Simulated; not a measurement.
# Ga7Ag7, a composed functional: a self-consistent calculation at fixed positions

Program: an electronic-structure code (development build), plane waves with its own PAW datasets. The cell is a slab in vacuum. It was generated, and needn't be a real material.

## Input

Lengths are in Å, energies in eV and positions fractional. Keys for the starting density, mixing and convergence are left out.

```yaml
crystal:
  lattice:
    - [3.345784, 0.0, 0.0]
    - [-0.010246, -3.278741, 0.0]
    - [0.0, 0.0, 36.74482484]
  atoms:
    - { symbol: Ga, position: [0.493375, 0.493864, 0.23132509] }
    - { symbol: Ga, position: [0.471736, 0.488815, 0.31371478] }
    - { symbol: Ga, position: [0.455204, 0.492077, 0.39963405] }
    - { symbol: Ga, position: [0.436013, 0.503188, 0.47987893] }
    - { symbol: Ga, position: [0.413522, 0.476304, 0.56312047] }
    - { symbol: Ga, position: [0.425545, 0.495641, 0.64645056] }
    - { symbol: Ga, position: [0.39994, 0.485739, 0.72837455] }
    - { symbol: Ag, position: [0.988681, 0.008193, 0.27301186] }
    - { symbol: Ag, position: [0.954798, 0.005145, 0.35650101] }
    - { symbol: Ag, position: [0.940765, 0.012455, 0.44105026] }
    - { symbol: Ag, position: [0.932394, 0.988584, 0.52231261] }
    - { symbol: Ag, position: [0.907785, 0.981934, 0.60633058] }
    - { symbol: Ag, position: [0.883487, 0.964501, 0.68752406] }
    - { symbol: Ag, position: [0.870002, 0.00705, 0.76867491] }
kpoints:
  mp_grid: { grid: [5, 6, 1], shift: [0.0, 0.5, 0.0] }
magnetization:
  spin_polarized: false
scf:
  occupations: { method: fermi_dirac, width: 0.0966 }
  lower_state_search: "off"
hamiltonian:
  pseudopotentials: { kind: paw }
  xc: { exchange: r2scan, correlation: pbe }
efield:
  axis: 3
  dipole_correction: true
  amplitude: 0.15
basis:
  ecutwfc: 500
```

## Result

- Free energy: -79749.4734 eV per cell, -5696.3910 eV per atom (its zero depends on the PAW datasets)
- Energy extrapolated to zero smearing: -79749.3884 eV per cell
- Valence electrons: 224
- k-points at the start of the run: 15
- Spin: not polarised

Electrons near each atom are the smooth valence density's integral over a sphere (radii in Å: Ga 1.40, Ag 1.40). The spheres may overlap, only waves up to 11 Å⁻¹ are summed, and the values aren't ionic charges.

| Atom | Electrons |
|---|---|
| Ga 1 | 11.73 |
| Ga 2 | 11.94 |
| Ga 3 | 11.94 |
| Ga 4 | 12.00 |
| Ga 5 | 11.95 |
| Ga 6 | 11.99 |
| Ga 7 | 11.97 |
| Ag 8 | 18.12 |
| Ag 9 | 18.07 |
| Ag 10 | 18.17 |
| Ag 11 | 18.11 |
| Ag 12 | 18.12 |
| Ag 13 | 18.16 |
| Ag 14 | 17.96 |

Long-wave Fourier components of the smooth valence density, as its integral over the cell times exp(-iG·r), in electrons:

| h k l | d, Å | Re | Im |
|---|---|---|---|
| 0 0 1 | 36.745 | -119 | 4.30 |
| 0 0 2 | 18.372 | -29.4 | 0.61 |
| 0 0 3 | 12.248 | 29.6 | -3.14 |
| 0 0 4 | 9.186 | 27.1 | -1.06 |
| 0 0 5 | 7.349 | -9.26 | -0.56 |
| 0 0 6 | 6.124 | -20.2 | 5.57 |
| 0 0 7 | 5.249 | -2.51 | -0.84 |
| 0 0 8 | 4.593 | 14.2 | -4.42 |
| 0 0 9 | 4.083 | 8.72 | -2.32 |
| 0 0 10 | 3.675 | -9.90 | 4.26 |
| 1 0 0 | 3.346 | 20.8 | 18.3 |
| 0 0 11 | 3.340 | -6.43 | 12.4 |
| 1 0 1 | 3.332 | -24.1 | -0.22 |
| 1 0 -1 | 3.332 | -2.28 | -12.5 |

This state isn't known to be the ground state.
